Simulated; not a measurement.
# Te6Rb2Hf2Ag2, a composed functional: a self-consistent calculation at fixed positions

Program: an electronic-structure code (development build), plane waves with its own PAW datasets. The cell is strained, with displaced atoms. It was generated, and needn't be a real material.

## Input

Lengths are in Å, energies in eV and positions fractional. Keys for the starting density, mixing and convergence are left out.

```yaml
crystal:
  lattice:
    - [9.391696, -0.393847, -0.02498]
    - [-0.184584, 4.120686, -0.083781]
    - [-4.183099, -0.026738, 9.803495]
  atoms:
    - { symbol: Te, position: [0.135546, 0.797145, 0.862371] }
    - { symbol: Te, position: [0.888532, 0.254973, 0.160864] }
    - { symbol: Rb, position: [0.765551, 0.26602, 0.679721] }
    - { symbol: Rb, position: [0.250201, 0.731901, 0.286245] }
    - { symbol: Te, position: [0.443234, 0.246578, 0.119096] }
    - { symbol: Te, position: [0.562259, 0.71642, 0.904671] }
    - { symbol: Hf, position: [0.718126, 0.770016, 0.179923] }
    - { symbol: Hf, position: [0.350675, 0.163478, 0.851474] }
    - { symbol: Te, position: [0.724233, 0.707015, 0.47516] }
    - { symbol: Te, position: [0.240564, 0.245688, 0.538982] }
    - { symbol: Ag, position: [0.098048, 0.707894, 0.621425] }
    - { symbol: Ag, position: [0.880854, 0.254258, 0.370717] }
kpoints:
  mp_grid: { grid: [2, 5, 2], shift: [0.0, 0.5, 0.5] }
magnetization:
  spin_polarized: false
scf:
  occupations: { method: fermi_dirac }
  lower_state_search: "off"
hamiltonian:
  pseudopotentials: { kind: paw }
  xc: { exchange: r2scan, correlation: pbesol }
basis:
  ecutwfc: 500
```

## Result

- Free energy: -95316.0422 eV per cell, -7943.0035 eV per atom (its zero depends on the PAW datasets)
- Energy extrapolated to zero smearing: -95316.0383 eV per cell
- Valence electrons: 204
- k-points at the start of the run: 10
- Spin: not polarised

Electrons near each atom are the smooth valence density's integral over a sphere (radii in Å: Te 1.40, Rb 1.40, Hf 1.40, Ag 1.40). The spheres may overlap, only waves up to 11 Å⁻¹ are summed, and the values aren't ionic charges.

| Atom | Electrons |
|---|---|
| Te 1 | 14.44 |
| Te 2 | 14.62 |
| Rb 3 | 7.59 |
| Rb 4 | 7.49 |
| Te 5 | 14.31 |
| Te 6 | 14.41 |
| Hf 7 | 24.01 |
| Hf 8 | 24.12 |
| Te 9 | 14.25 |
| Te 10 | 14.22 |
| Ag 11 | 18.20 |
| Ag 12 | 18.38 |

Long-wave Fourier components of the smooth valence density, as its integral over the cell times exp(-iG·r), in electrons:

| h k l | d, Å | Re | Im |
|---|---|---|---|
| 0 0 1 | 9.786 | 6.03 | -5.41 |
| 1 0 0 | 8.598 | 1.17 | 4.66 |
| 1 0 -1 | 8.290 | -92.3 | 0.29 |
| 1 0 1 | 5.473 | 15.7 | -10.1 |
| 1 0 -2 | 5.237 | -25.5 | 3.74 |
| 0 0 2 | 4.893 | -8.46 | 0.07 |
| 2 0 -1 | 4.677 | -1.42 | 0.34 |
| 2 0 0 | 4.299 | -36.2 | 7.68 |
| 2 0 -2 | 4.145 | 19.6 | -17.5 |
| 0 1 0 | 4.107 | 5.67 | 1.12 |
| 1 -1 0 | 3.852 | 13.5 | -13.8 |
| 0 1 -1 | 3.844 | 19.8 | -4.37 |
| 1 -1 -1 | 3.767 | -27.3 | -2.85 |
| 0 1 1 | 3.732 | 7.07 | 6.76 |

This state isn't known to be the ground state.
